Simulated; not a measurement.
# O6FeGe, r2SCAN +U with spin-orbit coupling: a self-consistent calculation at fixed positions

Program: an electronic-structure code (development build), plane waves with its own PAW datasets. The cell is a known structure type with other elements put in, at an estimated volume. It was generated, and needn't be a real material.

## Input

Lengths are in Å, energies in eV and positions fractional. Keys for the starting density, mixing and convergence are left out.

```yaml
crystal:
  lattice:
    - [4.794668, 0.0, 0.0]
    - [-2.397334, 4.152309, 0.0]
    - [-2.397334, 1.384103, 4.264861]
  atoms:
    - { symbol: O, position: [0.421, 0.981, 0.249] }
    - { symbol: O, position: [0.019, 0.191, 0.249] }
    - { symbol: O, position: [0.809, 0.579, 0.249] }
    - { symbol: O, position: [0.579, 0.019, 0.751] }
    - { symbol: O, position: [0.981, 0.809, 0.751] }
    - { symbol: O, position: [0.191, 0.421, 0.751] }
    - { symbol: Fe, position: [0.5, 0.5, 0.5], spin: 4, spin_axis: [-0.4715, 0.27222, 0.8388] }
    - { symbol: Ge, position: [0.0, 0.0, 0.0] }
kpoints:
  mp_grid: { grid: [5, 5, 4], shift: [0.0, 0.0, 0.5] }
magnetization:
  noncollinear: true
  spin_orbit: true
scf:
  occupations: { method: cold, width: 0.0724 }
hamiltonian:
  pseudopotentials: { kind: paw_fr }
  xc: r2scan
  hubbard:
    projectors: all-electron-ortho-atomic
    sites: [{ species: Fe, l: d, u: 2.9, j: 0.6 }]
basis:
  ecutwfc: 500
```

## Result

- Free energy: -12181.1527 eV per cell, -1522.6441 eV per atom (its zero depends on the PAW datasets)
- Energy extrapolated to zero smearing: -12181.1530 eV per cell
- Valence electrons: 66
- k-points at the start of the run: 50
- Spin: spinor wavefunctions
- Total spin moment of the cell: about (0.0, 0.0, 0.0) μB

Electrons near each atom are the smooth valence density's integral over a sphere (radii in Å: O 0.95, Fe 1.40, Ge 1.40). The spheres may overlap, only waves up to 11 Å⁻¹ are summed, and the values aren't ionic charges. The spin moments are the program's own, under a smooth weight round each atom that overlaps its neighbours', so an atom can show some of a neighbour's spin and they needn't add up to the total.

| Atom | Electrons | Spin moment (x, y, z), μB |
|---|---|---|
| O 1 | 5.49 | 0.30, -0.17, -0.53 |
| O 2 | 5.49 | 0.30, -0.17, -0.53 |
| O 3 | 5.49 | 0.30, -0.17, -0.53 |
| O 4 | 5.49 | 0.30, -0.17, -0.53 |
| O 5 | 5.49 | 0.30, -0.17, -0.53 |
| O 6 | 5.49 | 0.30, -0.17, -0.53 |
| Fe 7 | 14.80 | -1.90, 1.09, 3.37 |
| Ge 8 | 15.26 | 0.09, -0.05, -0.15 |

Eigenvalues of the Hubbard occupation matrices (spin and orbital together):

- Fe 7 3d: 0.05 0.05 0.06 0.28 0.28 0.98 0.98 0.99 0.99 0.99

Long-wave Fourier components of the smooth valence density, as its integral over the cell times exp(-iG·r), in electrons:

| h k l | d, Å | Re | Im |
|---|---|---|---|
| 0 0 1 | 4.265 | -1.61 | 0.00 |
| 0 1 0 | 3.950 | 3.08 | 0.00 |
| 1 0 0 | 3.950 | 3.08 | 0.00 |
| 1 -1 -1 | 3.950 | 3.08 | 0.00 |
| 0 1 1 | 3.483 | 18.9 | 0.00 |
| 1 0 -1 | 3.483 | 18.9 | 0.00 |
| 1 -1 0 | 3.483 | 18.9 | 0.00 |
| 0 1 -1 | 2.534 | 21.4 | 0.00 |
| 1 0 1 | 2.534 | 21.4 | 0.00 |
| 1 -1 -2 | 2.534 | 21.4 | 0.00 |
| 1 1 0 | 2.397 | 8.24 | 0.00 |
| 1 -2 -1 | 2.397 | 8.24 | 0.00 |
| 2 -1 -1 | 2.397 | 8.24 | 0.00 |
| 0 1 2 | 2.179 | -4.22 | 0.00 |

A later search on this cell and these settings reached a state 15 meV per atom lower, so the state above isn't the ground state.
